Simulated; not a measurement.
# FeLi2S4Se, PBE: a self-consistent calculation at fixed positions

Program: an electronic-structure code (development build), plane waves with its own PAW datasets. The cell is a crystal's, with a point defect. It was generated, and needn't be a real material.

## Input

Lengths are in Å, energies in eV and positions fractional. Keys for the starting density, mixing and convergence are left out.

```yaml
crystal:
  lattice:
    - [0.005444, 3.593042, -0.008207]
    - [6.206781, 0.009429, 0.024387]
    - [-3.114267, 1.806087, -6.240065]
  atoms:
    - { symbol: Fe, position: [0.022655, 0.995184, 0.007776] }
    - { symbol: Li, position: [0.211843, 0.784252, 0.517652] }
    - { symbol: Li, position: [0.76722, 0.237414, 0.510667] }
    - { symbol: S, position: [0.31225, 0.958277, 0.248406] }
    - { symbol: S, position: [0.660655, 0.026303, 0.717728] }
    - { symbol: S, position: [0.882892, 0.443532, 0.237296] }
    - { symbol: S, position: [0.161992, 0.545364, 0.745131] }
    - { symbol: Se, position: [0.65209, 0.519662, 0.026682] }
kpoints:
  mp_grid: { grid: [5, 3, 3], shift: [0.0, 0.5, 0.0] }
magnetization:
  spin_polarized: false
scf:
  occupations: { method: fermi_dirac }
  lower_state_search: "off"
hamiltonian:
  pseudopotentials: { kind: paw }
  xc: pbe
basis:
  ecutwfc: 420
```

## Result

- Free energy: -13968.7732 eV per cell, -1746.0967 eV per atom (its zero depends on the PAW datasets)
- Energy extrapolated to zero smearing: -13968.6962 eV per cell
- Valence electrons: 62
- k-points at the start of the run: 23
- Spin: not polarised

Electrons near each atom are the smooth valence density's integral over a sphere (radii in Å: Fe 1.40, Li 1.40, S 1.32, Se 1.40). The spheres may overlap, only waves up to 11 Å⁻¹ are summed, and the values aren't ionic charges.

| Atom | Electrons |
|---|---|
| Fe 1 | 15.27 |
| Li 2 | 2.96 |
| Li 3 | 2.88 |
| S 4 | 5.26 |
| S 5 | 5.23 |
| S 6 | 5.41 |
| S 7 | 5.22 |
| Se 8 | 15.00 |

Long-wave Fourier components of the smooth valence density, as its integral over the cell times exp(-iG·r), in electrons:

| h k l | d, Å | Re | Im |
|---|---|---|---|
| 0 0 1 | 6.224 | 22.9 | -2.58 |
| 0 1 -1 | 5.568 | -0.46 | 0.59 |
| 0 1 0 | 5.541 | 1.57 | 2.23 |
| 0 1 -2 | 3.459 | 1.52 | -0.26 |
| 1 0 1 | 3.456 | 5.95 | 6.61 |
| 1 0 0 | 3.448 | 7.15 | 6.96 |
| 0 1 1 | 3.440 | -1.04 | 3.08 |
| 1 1 0 | 3.114 | 17.1 | -10.8 |
| 0 0 2 | 3.112 | 14.7 | -7.34 |
| 1 -1 1 | 3.105 | 13.9 | -11.8 |
| 0 2 -1 | 3.103 | 20.1 | 0.24 |
| 1 -1 2 | 2.787 | 18.2 | -11.5 |
| 1 1 1 | 2.786 | 2.19 | -12.0 |
| 0 2 -2 | 2.784 | 10.1 | 3.13 |

This state isn't known to be the ground state.
